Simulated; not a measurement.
# Co4Rh4As3, PBE +U: a self-consistent calculation at fixed positions

Program: an electronic-structure code (development build), plane waves with its own PAW datasets. The cell is a crystal's, with a point defect. It was generated, and needn't be a real material.

## Input

Lengths are in Å, energies in eV and positions fractional. Keys for the starting density, mixing and convergence are left out.

```yaml
crystal:
  lattice:
    - [5.840349, 0.064854, -0.086097]
    - [0.041051, 3.75022, 0.052528]
    - [-0.10226, 0.098564, 6.945322]
  atoms:
    - { symbol: Co, position: [0.844934, 0.324557, 0.043315] }
    - { symbol: Co, position: [0.653376, 0.679187, 0.563583] }
    - { symbol: Co, position: [0.322061, 0.234131, 0.464906] }
    - { symbol: Co, position: [0.176531, 0.786097, 0.923985] }
    - { symbol: Rh, position: [0.957317, 0.201155, 0.664604] }
    - { symbol: Rh, position: [0.518513, 0.725508, 0.170673] }
    - { symbol: Rh, position: [0.453655, 0.314176, 0.815561] }
    - { symbol: Rh, position: [0.037245, 0.786228, 0.345137] }
    - { symbol: As, position: [0.212006, 0.35965, 0.150086] }
    - { symbol: As, position: [0.761211, 0.304294, 0.419433] }
    - { symbol: As, position: [0.747078, 0.795124, 0.835348] }
kpoints:
  mp_grid: { grid: [3, 5, 3], shift: [0.5, 0.5, 0.0] }
magnetization:
  spin_polarized: false
scf:
  occupations: { method: fermi_dirac, width: 0.0957 }
  lower_state_search: "off"
hamiltonian:
  pseudopotentials: { kind: paw }
  xc: pbe
  hubbard:
    projectors: all-electron-ortho-atomic
    sites:
      - { species: Co, l: d, u_eff: 5.15 }
      - { species: Rh, l: d, u_eff: 1.55 }
basis:
  ecutwfc: 420
```

## Result

- Free energy: -60660.7920 eV per cell, -5514.6175 eV per atom (its zero depends on the PAW datasets)
- Energy extrapolated to zero smearing: -60660.6801 eV per cell
- Valence electrons: 181
- k-points at the start of the run: 23
- Spin: not polarised

Electrons near each atom are the smooth valence density's integral over a sphere (radii in Å: Co 1.39, Rh 1.40, As 1.40). The spheres may overlap, only waves up to 11 Å⁻¹ are summed, and the values aren't ionic charges.

| Atom | Electrons |
|---|---|
| Co 1 | 17.02 |
| Co 2 | 18.18 |
| Co 3 | 16.72 |
| Co 4 | 16.82 |
| Rh 5 | 16.85 |
| Rh 6 | 16.37 |
| Rh 7 | 16.37 |
| Rh 8 | 16.47 |
| As 9 | 14.79 |
| As 10 | 15.67 |
| As 11 | 14.92 |

Eigenvalues of the Hubbard occupation matrices (for one spin):

- Co 1 3d: 0.69 0.74 0.84 0.91 0.91
- Co 2 3d: 0.77 0.78 0.82 0.85 0.92
- Co 3 3d: 0.31 0.80 0.92 0.95 0.97
- Co 4 3d: 0.34 0.85 0.86 0.95 0.97
- Rh 5 4d: 0.78 0.83 0.85 0.86 0.91
- Rh 6 4d: 0.78 0.82 0.86 0.87 0.90
- Rh 7 4d: 0.78 0.82 0.86 0.88 0.89
- Rh 8 4d: 0.77 0.81 0.85 0.91 0.92

Long-wave Fourier components of the smooth valence density, as its integral over the cell times exp(-iG·r), in electrons:

| h k l | d, Å | Re | Im |
|---|---|---|---|
| 0 0 1 | 6.941 | -0.72 | 0.95 |
| 1 0 0 | 5.837 | 3.58 | 9.25 |
| 1 0 -1 | 4.535 | 16.0 | -6.72 |
| 1 0 1 | 4.403 | -10.4 | -14.2 |
| 0 1 0 | 3.748 | -16.0 | -7.41 |
| 0 0 2 | 3.470 | 13.6 | 7.67 |
| 0 1 1 | 3.338 | -2.72 | 20.0 |
| 0 1 -1 | 3.259 | -5.91 | 2.89 |
| 1 1 0 | 3.187 | 3.33 | -11.6 |
| 1 -1 0 | 3.122 | 17.4 | -0.60 |
| 1 0 -2 | 3.023 | -5.58 | 0.08 |
| 1 0 2 | 2.945 | 11.7 | 7.85 |
| 2 0 0 | 2.919 | -15.2 | 0.36 |
| 1 1 1 | 2.905 | 7.74 | 4.09 |

This state isn't known to be the ground state.
